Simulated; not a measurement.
# LaAs, r2SCAN: a self-consistent calculation at fixed positions

Program: an electronic-structure code (development build), plane waves with its own PAW datasets. The system is an isolated atom, molecule or cluster in a periodic box.

## Input

Lengths are in Å, energies in eV and positions fractional. Keys for the starting density, mixing and convergence are left out.

```yaml
crystal:
  lattice:
    - [10.274916, 0.0, 0.0]
    - [0.0, 12.099569, 0.0]
    - [0.0, 0.0, 10.162482]
  atoms:
    - { symbol: La, position: [0.180774, 0.825314, 0.495443] }
    - { symbol: As, position: [0.313922, 0.614659, 0.351827] }
kpoints:
  mp_grid: { grid: [1, 1, 1], shift: [0.0, 0.0, 0.0] }
magnetization:
  spin_polarized: false
scf:
  occupations: { method: gaussian, width: 0.104 }
  lower_state_search: "off"
hamiltonian:
  pseudopotentials: { kind: paw }
  xc: r2scan
basis:
  ecutwfc: 500
```

## Result

- Free energy: -11123.8960 eV per cell, -5561.9480 eV per atom (its zero depends on the PAW datasets)
- Energy extrapolated to zero smearing: -11123.8827 eV per cell
- Valence electrons: 26
- k-points at the start of the run: 1
- Spin: not polarised

Electrons near each atom are the smooth valence density's integral over a sphere (radii in Å: La 1.40, As 1.40). The spheres may overlap, only waves up to 11 Å⁻¹ are summed, and the values aren't ionic charges.

| Atom | Electrons |
|---|---|
| La 1 | 8.13 |
| As 2 | 13.61 |

Long-wave Fourier components of the smooth valence density, as its integral over the cell times exp(-iG·r), in electrons:

| h k l | d, Å | Re | Im |
|---|---|---|---|
| 0 1 0 | 12.100 | -6.96 | 18.6 |
| 1 0 0 | 10.275 | -1.83 | -22.3 |
| 0 0 1 | 10.162 | -18.3 | -12.2 |
| 1 1 0 | 7.832 | 21.8 | 5.85 |
| 1 -1 0 | 7.832 | -10.0 | 6.87 |
| 0 1 1 | 7.782 | 10.5 | -4.96 |
| 0 1 -1 | 7.782 | -5.46 | -22.1 |
| 1 0 1 | 7.225 | -11.0 | 20.0 |
| 1 0 -1 | 7.225 | 10.4 | 11.3 |
| 1 1 1 | 6.204 | -10.8 | -13.4 |
| 1 1 -1 | 6.204 | -20.3 | 6.88 |
| 1 -1 1 | 6.204 | 17.8 | 2.29 |
| 1 -1 -1 | 6.204 | -2.70 | -5.54 |
| 0 2 0 | 6.050 | -3.03 | -7.25 |

This state isn't known to be the ground state.
